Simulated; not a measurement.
# Sb2Na6, a composed functional: a self-consistent calculation at fixed positions

Program: an electronic-structure code (development build), plane waves with its own PAW datasets. The cell is a known structure type with other elements put in, at an estimated volume, with no exact symmetry. It was generated, and needn't be a real material.

## Input

Lengths are in Å, energies in eV and positions fractional. Keys for the starting density, mixing and convergence are left out.

```yaml
crystal:
  lattice:
    - [5.17405184, -0.07808738, 0.02515481]
    - [-2.65465112, 4.61914604, 0.02432984]
    - [0.04460684, 0.07557298, 9.23050712]
  atoms:
    - { symbol: Sb, position: [0.349247, 0.703856, 0.24292] }
    - { symbol: Sb, position: [0.665962, 0.324125, 0.758293] }
    - { symbol: Na, position: [0.996205, 0.007865, 0.238689] }
    - { symbol: Na, position: [0.963837, 0.986418, 0.755244] }
    - { symbol: Na, position: [0.329806, 0.665511, 0.578471] }
    - { symbol: Na, position: [0.679111, 0.406886, 0.063789] }
    - { symbol: Na, position: [0.330036, 0.649591, 0.882383] }
    - { symbol: Na, position: [0.676187, 0.33773, 0.414584] }
kpoints:
  mp_grid: { grid: [4, 4, 2], shift: [0.5, 0.5, 0.0] }
magnetization:
  spin_polarized: false
scf:
  occupations: { method: fermi_dirac, width: 0.0162 }
  lower_state_search: "off"
hamiltonian:
  pseudopotentials: { kind: paw }
  xc: { exchange: slater, correlation: vwn5 }
basis:
  ecutwfc: 420
```

## Result

- Free energy: -21476.4582 eV per cell, -2684.5573 eV per atom (its zero depends on the PAW datasets)
- Energy extrapolated to zero smearing: -21476.4582 eV per cell
- Valence electrons: 84
- k-points at the start of the run: 16
- Spin: not polarised

Electrons near each atom are the smooth valence density's integral over a sphere (radii in Å: Sb 1.40, Na 1.40). The spheres may overlap, only waves up to 11 Å⁻¹ are summed, and the values aren't ionic charges.

| Atom | Electrons |
|---|---|
| Sb 1 | 13.18 |
| Sb 2 | 13.22 |
| Na 3 | 8.35 |
| Na 4 | 8.35 |
| Na 5 | 8.28 |
| Na 6 | 8.31 |
| Na 7 | 8.31 |
| Na 8 | 8.27 |

Long-wave Fourier components of the smooth valence density, as its integral over the cell times exp(-iG·r), in electrons:

| h k l | d, Å | Re | Im |
|---|---|---|---|
| 0 0 1 | 9.229 | 1.58 | 2.07 |
| 0 0 2 | 4.615 | -25.1 | 2.08 |
| 0 1 0 | 4.578 | -12.3 | 3.05 |
| 1 -1 0 | 4.562 | -10.8 | 0.50 |
| 1 0 0 | 4.447 | -11.7 | 2.84 |
| 0 1 1 | 4.128 | 5.98 | -1.78 |
| 1 -1 1 | 4.091 | 7.66 | -2.83 |
| 1 -1 -1 | 4.089 | -0.52 | -1.17 |
| 0 1 -1 | 4.075 | -9.66 | 2.55 |
| 1 0 1 | 4.032 | -6.05 | 1.11 |
| 1 0 -1 | 3.980 | 7.10 | 1.97 |
| 0 1 2 | 3.277 | -11.2 | -3.43 |
| 1 -1 2 | 3.245 | -6.83 | -7.71 |
| 1 -1 -2 | 3.243 | -7.75 | -1.70 |

This state isn't known to be the ground state.
